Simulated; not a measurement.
# Si2S2Ba2, PBE: a self-consistent calculation at fixed positions

Program: an electronic-structure code (development build), plane waves with its own PAW datasets. The cell is a known structure type with other elements put in, at an estimated volume. It was generated, and needn't be a real material.

## Input

Lengths are in Å, energies in eV and positions fractional. Keys for the starting density, mixing and convergence are left out.

```yaml
crystal:
  lattice:
    - [3.920651, 0.0, 0.0]
    - [0.0, 3.920651, 0.0]
    - [0.0, 0.0, 9.044327]
  atoms:
    - { symbol: Si, position: [0.0, 0.0, 0.0] }
    - { symbol: Si, position: [0.5, 0.5, 0.0] }
    - { symbol: S, position: [0.5, 0.0, 0.6219] }
    - { symbol: S, position: [0.0, 0.5, 0.3781] }
    - { symbol: Ba, position: [0.5, 0.0, 0.2574] }
    - { symbol: Ba, position: [0.0, 0.5, 0.7426] }
kpoints:
  mp_grid: { grid: [5, 5, 2], shift: [0.0, 0.0, 0.5] }
magnetization:
  spin_polarized: false
scf:
  occupations: { method: fermi_dirac }
  lower_state_search: "off"
hamiltonian:
  pseudopotentials: { kind: paw }
  xc: pbe
basis:
  ecutwfc: 420
```

## Result

- Free energy: -14976.1898 eV per cell, -2496.0316 eV per atom (its zero depends on the PAW datasets)
- Energy extrapolated to zero smearing: -14976.0937 eV per cell
- Valence electrons: 40
- k-points at the start of the run: 6
- Spin: not polarised

Electrons near each atom are the smooth valence density's integral over a sphere (radii in Å: Si 1.40, S 1.32, Ba 1.40). The spheres may overlap, only waves up to 11 Å⁻¹ are summed, and the values aren't ionic charges.

| Atom | Electrons |
|---|---|
| Si 1 | 3.12 |
| Si 2 | 3.12 |
| S 3 | 5.24 |
| S 4 | 5.24 |
| Ba 5 | 7.53 |
| Ba 6 | 7.53 |

Long-wave Fourier components of the smooth valence density, as its integral over the cell times exp(-iG·r), in electrons:

| h k l | d, Å | Re | Im |
|---|---|---|---|
| 0 0 1 | 9.044 | -1.91 | 0.00 |
| 0 0 2 | 4.522 | -7.01 | 0.00 |
| 0 1 1 | 3.597 | 0.00 | -4.33 |
| 0 1 -1 | 3.597 | 0.00 | 4.33 |
| 1 0 1 | 3.597 | 0.00 | 4.33 |
| 1 0 -1 | 3.597 | 0.00 | -4.33 |
| 0 0 3 | 3.015 | 6.77 | 0.00 |
| 0 1 2 | 2.962 | 0.00 | -4.59 |
| 0 1 -2 | 2.962 | 0.00 | 4.59 |
| 1 0 2 | 2.962 | 0.00 | 4.59 |
| 1 0 -2 | 2.962 | 0.00 | -4.59 |
| 1 1 0 | 2.772 | -8.92 | 0.00 |
| 1 -1 0 | 2.772 | -8.92 | 0.00 |
| 1 1 1 | 2.651 | 4.34 | 0.00 |

This state isn't known to be the ground state.
